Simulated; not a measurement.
# O2, PBE: a self-consistent calculation at fixed positions

Program: an electronic-structure code (development build), plane waves with its own PAW datasets. The system is an isolated atom, molecule or cluster in a periodic box.

## Input

Lengths are in Å, energies in eV and positions fractional. Keys for the starting density, mixing and convergence are left out.

```yaml
crystal:
  lattice:
    - [8.546414, 0.0, 0.0]
    - [0.0, 7.532221, 0.0]
    - [0.0, 0.0, 8.109854]
  atoms:
    - { symbol: O, position: [0.565762, 0.089543, 0.576029] }
    - { symbol: O, position: [0.532602, 0.220656, 0.677032] }
kpoints:
  mp_grid: { grid: [1, 1, 1], shift: [0.0, 0.0, 0.0] }
magnetization:
  spin_polarized: false
scf:
  occupations: { method: fermi_dirac }
  lower_state_search: "off"
hamiltonian:
  pseudopotentials: { kind: paw }
  xc: pbe
basis:
  ecutwfc: 420
```

## Result

- Free energy: -1128.8268 eV per cell, -564.4134 eV per atom (its zero depends on the PAW datasets)
- Energy extrapolated to zero smearing: -1128.6882 eV per cell
- Valence electrons: 12
- k-points at the start of the run: 1
- Spin: not polarised

Electrons near each atom are the smooth valence density's integral over a sphere (radii in Å: O 0.95). The spheres may overlap, only waves up to 11 Å⁻¹ are summed, and the values aren't ionic charges.

| Atom | Electrons |
|---|---|
| O 1 | 5.59 |
| O 2 | 5.59 |

Long-wave Fourier components of the smooth valence density, as its integral over the cell times exp(-iG·r), in electrons:

| h k l | d, Å | Re | Im |
|---|---|---|---|
| 1 0 0 | 8.546 | -10.8 | 3.46 |
| 0 0 1 | 8.110 | -7.57 | 7.72 |
| 0 1 0 | 7.532 | 5.81 | -8.55 |
| 1 0 1 | 5.883 | 4.78 | -9.48 |
| 1 0 -1 | 5.883 | 8.76 | 4.63 |
| 1 1 0 | 5.651 | -2.91 | 9.85 |
| 1 -1 0 | 5.651 | -7.37 | -5.78 |
| 0 1 1 | 5.519 | 1.57 | 7.81 |
| 0 1 -1 | 5.519 | -10.5 | 1.91 |
| 1 1 1 | 4.636 | -4.04 | -7.25 |
| 1 1 -1 | 4.636 | 9.05 | -4.81 |
| 1 -1 1 | 4.636 | 9.97 | -1.30 |
| 1 -1 -1 | 4.636 | 0.75 | 6.81 |
| 2 0 0 | 4.273 | 7.96 | -5.66 |

This state isn't known to be the ground state.
